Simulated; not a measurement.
# YbMn2Sb2, PBEsol: a self-consistent calculation at fixed positions

Program: an electronic-structure code (development build), plane waves with its own PAW datasets. The cell matches entry 1525187 of the Crystallography Open Database, at 0.981 times its volume per atom.

## Input

Lengths are in Å, energies in eV and positions fractional. Keys for the starting density, mixing and convergence are left out.

```yaml
crystal:
  lattice:
    - [4.492672, 0.0, 0.0]
    - [-2.246336, 3.890771, 0.0]
    - [0.0, 0.0, 7.390753]
  atoms:
    - { symbol: Yb, position: [0.0, 0.0, 0.0] }
    - { symbol: Mn, position: [0.3333, 0.6667, 0.62] }
    - { symbol: Mn, position: [0.6667, 0.3333, 0.38] }
    - { symbol: Sb, position: [0.3333, 0.6667, 0.26] }
    - { symbol: Sb, position: [0.6667, 0.3333, 0.74] }
kpoints:
  mp_grid: { grid: [5, 5, 3], shift: [0.0, 0.0, 0.0] }
magnetization:
  spin_polarized: false
scf:
  occupations: { method: fermi_dirac }
  lower_state_search: "off"
hamiltonian:
  pseudopotentials: { kind: paw }
  xc: pbesol
basis:
  ecutwfc: 420
```

## Result

- Free energy: -34228.4560 eV per cell, -6845.6912 eV per atom (its zero depends on the PAW datasets)
- Energy extrapolated to zero smearing: -34228.2357 eV per cell
- Valence electrons: 84
- k-points at the start of the run: 24
- Spin: not polarised

Electrons near each atom are the smooth valence density's integral over a sphere (radii in Å: Yb 1.40, Mn 1.40, Sb 1.40). The spheres may overlap, only waves up to 11 Å⁻¹ are summed, and the values aren't ionic charges.

| Atom | Electrons |
|---|---|
| Yb 1 | 21.94 |
| Mn 2 | 14.18 |
| Mn 3 | 14.18 |
| Sb 4 | 13.22 |
| Sb 5 | 13.22 |

Long-wave Fourier components of the smooth valence density, as its integral over the cell times exp(-iG·r), in electrons:

| h k l | d, Å | Re | Im |
|---|---|---|---|
| 1 0 0 | 3.891 | -3.88 | 0.00 |
| 0 1 0 | 3.891 | -3.88 | 0.00 |
| 1 -1 0 | 3.891 | -3.91 | 0.00 |
| 0 0 2 | 3.695 | -0.81 | 0.00 |
| 1 0 1 | 3.443 | 22.6 | 0.00 |
| 1 0 -1 | 3.443 | 30.1 | 0.00 |
| 0 1 1 | 3.443 | 30.1 | 0.00 |
| 0 1 -1 | 3.443 | 22.6 | 0.00 |
| 1 -1 1 | 3.443 | 30.1 | 0.00 |
| 1 -1 -1 | 3.443 | 22.6 | 0.00 |
| 1 0 2 | 2.679 | 7.85 | 0.00 |
| 1 0 -2 | 2.679 | 37.5 | 0.00 |
| 0 1 2 | 2.679 | 37.5 | 0.00 |
| 0 1 -2 | 2.679 | 7.85 | 0.00 |

This state isn't known to be the ground state.
